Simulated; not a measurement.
# Ir3Ni, RPBE: a self-consistent calculation at fixed positions

Program: an electronic-structure code (development build), plane waves with its own PAW datasets. The cell is a known structure type with other elements put in, at an estimated volume. It was generated, and needn't be a real material.

## Input

Lengths are in Å, energies in eV and positions fractional. Keys for the starting density, mixing and convergence are left out.

```yaml
crystal:
  lattice:
    - [0.0, 3.72612844, 0.0]
    - [3.72612844, 0.0, 0.0]
    - [1.86306472, 1.86306472, -3.82937507]
  atoms:
    - { symbol: Ir, position: [0.75, 0.25, 0.5], spin: 1, spin_axis: [-0.29739, -0.65339, 0.69616] }
    - { symbol: Ir, position: [0.25, 0.75, 0.5], spin: 1, spin_axis: [-0.99149, 0.13012, -0.00258] }
    - { symbol: Ni, position: [0.0, 0.0, 0.0], spin: 2, spin_axis: [-0.31885, 0.94534, 0.06826] }
    - { symbol: Ir, position: [0.5, 0.5, 0.0], spin: 1, spin_axis: [0.52956, 0.82541, -0.19563] }
kpoints:
  mp_grid: { grid: [5, 5, 5], shift: [0.0, 0.0, 0.0] }
magnetization:
  noncollinear: true
  spin_orbit: false
scf:
  occupations: { method: fermi_dirac }
hamiltonian:
  pseudopotentials: { kind: paw }
  xc: rpbe
basis:
  ecutwfc: 420
```

## Result

- Free energy: -41690.9684 eV per cell, -10422.7421 eV per atom (its zero depends on the PAW datasets)
- Energy extrapolated to zero smearing: -41690.8912 eV per cell
- Valence electrons: 69
- k-points at the start of the run: 24
- Spin: spinor wavefunctions, with every site's spin moment under 0.01 μB

Electrons near each atom are the smooth valence density's integral over a sphere (radii in Å: Ir 1.40, Ni 1.38). The spheres may overlap, only waves up to 11 Å⁻¹ are summed, and the values aren't ionic charges.

| Atom | Electrons |
|---|---|
| Ir 1 | 16.28 |
| Ir 2 | 16.28 |
| Ni 3 | 18.00 |
| Ir 4 | 16.26 |

Long-wave Fourier components of the smooth valence density, as its integral over the cell times exp(-iG·r), in electrons:

| h k l | d, Å | Re | Im |
|---|---|---|---|
| 0 0 1 | 3.829 | 2.95 | 0.00 |
| 0 1 0 | 3.351 | 3.35 | 0.00 |
| 1 0 0 | 3.351 | 3.35 | 0.00 |
| 0 1 1 | 3.351 | 3.35 | 0.00 |
| 1 0 1 | 3.351 | 3.35 | 0.00 |
| 1 1 1 | 2.635 | 4.08 | 0.00 |
| 1 -1 0 | 2.635 | 4.08 | 0.00 |
| 1 1 2 | 2.171 | 30.7 | 0.00 |
| 1 1 0 | 2.171 | 30.7 | 0.00 |
| 1 -1 1 | 2.171 | 30.7 | 0.00 |
| 1 -1 -1 | 2.171 | 30.7 | 0.00 |
| 0 1 2 | 2.106 | 4.72 | 0.00 |
| 0 1 -1 | 2.106 | 4.72 | 0.00 |
| 1 0 2 | 2.106 | 4.72 | 0.00 |

This state isn't known to be the ground state.
